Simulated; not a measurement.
# Ho2O2Cl2, r2SCAN with spin-orbit coupling: a self-consistent calculation at fixed positions

Program: an electronic-structure code (development build), plane waves with its own PAW datasets. The cell matches entry 9009168 of the Crystallography Open Database, at 0.973 times its volume per atom.

## Input

Lengths are in Å, energies in eV and positions fractional. Keys for the starting density, mixing and convergence are left out.

```yaml
crystal:
  lattice:
    - [3.857309, 0.0, 0.0]
    - [0.0, 3.857309, 0.0]
    - [0.0, 0.0, 6.541472]
  atoms:
    - { symbol: Ho, position: [0.0, 0.5, 0.17], spin: 4, spin_axis: [-0.75567, -0.64488, 0.11441] }
    - { symbol: Ho, position: [0.5, 0.0, 0.83], spin: 4, spin_axis: [-0.75567, -0.64488, 0.11441] }
    - { symbol: O, position: [0.0, 0.0, 0.0] }
    - { symbol: O, position: [0.5, 0.5, 0.0] }
    - { symbol: Cl, position: [0.0, 0.5, 0.63] }
    - { symbol: Cl, position: [0.5, 0.0, 0.37] }
kpoints:
  mp_grid: { grid: [5, 5, 3], shift: [0.0, 0.0, 0.0] }
magnetization:
  noncollinear: true
  spin_orbit: true
scf:
  occupations: { method: fermi_dirac }
hamiltonian:
  pseudopotentials: { kind: paw_fr }
  xc: r2scan
basis:
  ecutwfc: 500
```

## Result

- Free energy: -25940.1111 eV per cell, -4323.3519 eV per atom (its zero depends on the PAW datasets)
- Energy extrapolated to zero smearing: -25940.1111 eV per cell
- Valence electrons: 68
- k-points at the start of the run: 38
- Spin: spinor wavefunctions
- Total spin moment of the cell: about (-6.0, -5.1, 0.9) μB

Electrons near each atom are the smooth valence density's integral over a sphere (radii in Å: Ho 1.40, O 0.95, Cl 1.28). The spheres may overlap, only waves up to 11 Å⁻¹ are summed, and the values aren't ionic charges. The spin moments are the program's own, under a smooth weight round each atom that overlaps its neighbours', so an atom can show some of a neighbour's spin and they needn't add up to the total.

| Atom | Electrons | Spin moment (x, y, z), μB |
|---|---|---|
| Ho 1 | 18.89 | -2.88, -2.46, 0.43 |
| Ho 2 | 18.89 | -2.88, -2.46, 0.43 |
| O 3 | 5.82 | -0.12, -0.10, 0.02 |
| O 4 | 5.82 | -0.12, -0.10, 0.02 |
| Cl 5 | 6.30 | 0.00, 0.00, 0.00 |
| Cl 6 | 6.30 | 0.00, 0.00, 0.00 |

Long-wave Fourier components of the smooth valence density, as its integral over the cell times exp(-iG·r), in electrons:

| h k l | d, Å | Re | Im |
|---|---|---|---|
| 0 0 1 | 6.542 | 21.1 | 0.00 |
| 0 1 1 | 3.323 | 0.00 | 19.2 |
| 0 1 -1 | 3.323 | 0.00 | -19.2 |
| 1 0 1 | 3.323 | 0.00 | -19.2 |
| 1 0 -1 | 3.323 | 0.00 | 19.2 |
| 0 0 2 | 3.271 | -5.97 | 0.00 |
| 1 1 0 | 2.728 | -22.6 | 0.00 |
| 1 -1 0 | 2.728 | -22.6 | 0.00 |
| 1 1 1 | 2.518 | 0.35 | 0.00 |
| 1 1 -1 | 2.518 | 0.35 | 0.00 |
| 1 -1 1 | 2.518 | 0.35 | 0.00 |
| 1 -1 -1 | 2.518 | 0.35 | 0.00 |
| 0 1 2 | 2.495 | 0.00 | 24.9 |
| 0 1 -2 | 2.495 | 0.00 | -24.9 |

A later search on this cell and these settings reached a state 1.0 meV per atom lower, so the state above isn't the ground state. An open f shell has many self-consistent states, and a run often ends in a higher one.
